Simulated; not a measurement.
# O3PrCr, PBE: a self-consistent calculation at fixed positions

Program: an electronic-structure code (development build), plane waves with its own PAW datasets. The cell is a slab in vacuum. It was generated, and needn't be a real material.

## Input

Lengths are in Å, energies in eV and positions fractional. Keys for the starting density, mixing and convergence are left out.

```yaml
crystal:
  lattice:
    - [3.905818, 0.0, 0.0]
    - [-0.006271, 5.519173, 0.0]
    - [0.0, 0.0, 15.294758]
  atoms:
    - { symbol: O, position: [0.544982, 0.412889, 0.121278] }
    - { symbol: O, position: [0.429125, 0.907102, 0.122819] }
    - { symbol: O, position: [0.945808, 0.609985, 0.038015] }
    - { symbol: Pr, position: [0.98215, 0.149517, 0.044335], spin: 2.0 }
    - { symbol: Cr, position: [0.470911, 0.608339, 0.045669], spin: 3.0 }
kpoints:
  mp_grid: { grid: [5, 3, 1], shift: [0.5, 0.0, 0.0] }
magnetization:
  spin_polarized: true
scf:
  occupations: { method: fermi_dirac }
hamiltonian:
  pseudopotentials: { kind: paw }
  xc: pbe
basis:
  ecutwfc: 420
```

## Result

- Free energy: -12014.9018 eV per cell, -2402.9804 eV per atom (its zero depends on the PAW datasets)
- Energy extrapolated to zero smearing: -12014.8017 eV per cell
- Valence electrons: 45
- k-points at the start of the run: 8
- Spin: collinear
- Total spin moment of the cell: about 5.0 μB

Electrons near each atom are the smooth valence density's integral over a sphere (radii in Å: O 0.95, Pr 1.40, Cr 1.40). The spheres may overlap, only waves up to 11 Å⁻¹ are summed, and the values aren't ionic charges. The spin moments are the program's own, from other spheres that don't overlap.

| Atom | Electrons | Spin moment, μB |
|---|---|---|
| O 1 | 5.71 | -0.03 |
| O 2 | 5.47 | -0.04 |
| O 3 | 5.65 | -0.01 |
| Pr 4 | 10.35 | 2.21 |
| Cr 5 | 14.69 | 1.49 |

Long-wave Fourier components of the smooth valence density, as its integral over the cell times exp(-iG·r), in electrons:

| h k l | d, Å | Re | Im |
|---|---|---|---|
| 0 0 1 | 15.295 | 39.4 | -17.1 |
| 0 0 2 | 7.647 | 25.7 | -27.2 |
| 0 1 0 | 5.519 | -8.17 | 3.67 |
| 0 1 1 | 5.191 | -6.79 | 5.56 |
| 0 1 -1 | 5.191 | -8.93 | 1.46 |
| 0 0 3 | 5.098 | 10.7 | -27.7 |
| 0 1 2 | 4.475 | -4.94 | 7.02 |
| 0 1 -2 | 4.475 | -8.93 | -0.89 |
| 1 0 0 | 3.906 | -7.73 | -0.15 |
| 0 0 4 | 3.824 | 0.65 | -21.4 |
| 1 0 1 | 3.784 | -5.54 | 6.43 |
| 1 0 -1 | 3.784 | -4.57 | -6.29 |
| 0 1 3 | 3.745 | -2.69 | 7.96 |
| 0 1 -3 | 3.745 | -8.16 | -3.05 |

This state isn't known to be the ground state. An open f shell has many self-consistent states, and a run often ends in a higher one.
